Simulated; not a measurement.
# F8Rb4W2, a composed functional: a self-consistent calculation at fixed positions

Program: an electronic-structure code (development build), plane waves with its own PAW datasets. The cell is a known structure type with other elements put in, at an estimated volume. It was generated, and needn't be a real material.

## Input

Lengths are in Å, energies in eV and positions fractional. Keys for the starting density, mixing and convergence are left out.

```yaml
crystal:
  lattice:
    - [0.0, 6.4964062, 0.0]
    - [6.63646446, -3.2482036, 0.0]
    - [3.53583341, 0.0, -7.3077181]
  atoms:
    - { symbol: F, position: [0.084, 0.168, 0.649] }
    - { symbol: F, position: [0.916, 0.832, 0.351] }
    - { symbol: Rb, position: [0.517, 0.034, 0.757] }
    - { symbol: Rb, position: [0.483, 0.966, 0.243] }
    - { symbol: F, position: [0.38, 0.282, 0.926] }
    - { symbol: F, position: [0.098, 0.718, 0.074] }
    - { symbol: F, position: [0.62, 0.718, 0.074] }
    - { symbol: F, position: [0.902, 0.282, 0.926] }
    - { symbol: F, position: [0.336, 0.672, 0.623] }
    - { symbol: F, position: [0.664, 0.328, 0.377] }
    - { symbol: W, position: [0.175, 0.35, 0.773] }
    - { symbol: W, position: [0.825, 0.65, 0.227] }
    - { symbol: Rb, position: [0.846, 0.692, 0.738] }
    - { symbol: Rb, position: [0.154, 0.308, 0.262] }
kpoints:
  mp_grid: { grid: [3, 3, 3], shift: [0.0, 0.0, 0.0] }
magnetization:
  spin_polarized: false
scf:
  occupations: { method: fermi_dirac, width: 0.0101 }
  lower_state_search: "off"
hamiltonian:
  pseudopotentials: { kind: paw }
  xc: { exchange: { b88: 0.15, pbe: 0.85 }, correlation: pbe }
basis:
  ecutwfc: 420
```

## Result

- Free energy: -40324.8593 eV per cell, -2880.3471 eV per atom (its zero depends on the PAW datasets)
- Energy extrapolated to zero smearing: -40324.8503 eV per cell
- Valence electrons: 120
- k-points at the start of the run: 10
- Spin: not polarised

Electrons near each atom are the smooth valence density's integral over a sphere (radii in Å: F 0.96, Rb 1.40, W 1.40). The spheres may overlap, only waves up to 11 Å⁻¹ are summed, and the values aren't ionic charges.

| Atom | Electrons |
|---|---|
| F 1 | 6.76 |
| F 2 | 6.76 |
| Rb 3 | 7.45 |
| Rb 4 | 7.45 |
| F 5 | 6.75 |
| F 6 | 6.75 |
| F 7 | 6.75 |
| F 8 | 6.75 |
| F 9 | 6.73 |
| F 10 | 6.73 |
| W 11 | 13.07 |
| W 12 | 13.07 |
| Rb 13 | 7.46 |
| Rb 14 | 7.46 |

Long-wave Fourier components of the smooth valence density, as its integral over the cell times exp(-iG·r), in electrons:

| h k l | d, Å | Re | Im |
|---|---|---|---|
| 0 0 1 | 7.308 | 9.41 | 0.00 |
| 0 1 1 | 6.109 | 16.3 | 0.00 |
| 0 1 0 | 5.974 | -10.0 | 0.00 |
| 1 -1 0 | 5.707 | 10.1 | 0.00 |
| 1 0 0 | 5.707 | 10.1 | 0.00 |
| 1 0 1 | 5.035 | 19.9 | 0.00 |
| 1 -1 -1 | 5.035 | 19.9 | 0.00 |
| 1 0 -1 | 4.103 | -19.7 | 0.00 |
| 1 -1 1 | 4.103 | -19.7 | 0.00 |
| 0 1 2 | 3.984 | 24.7 | 0.00 |
| 0 1 -1 | 3.872 | -22.8 | 0.00 |
| 0 0 2 | 3.654 | -26.0 | 0.00 |
| 1 -2 -1 | 3.639 | -9.93 | 0.00 |
| 1 1 1 | 3.639 | -9.93 | 0.00 |

This state isn't known to be the ground state.
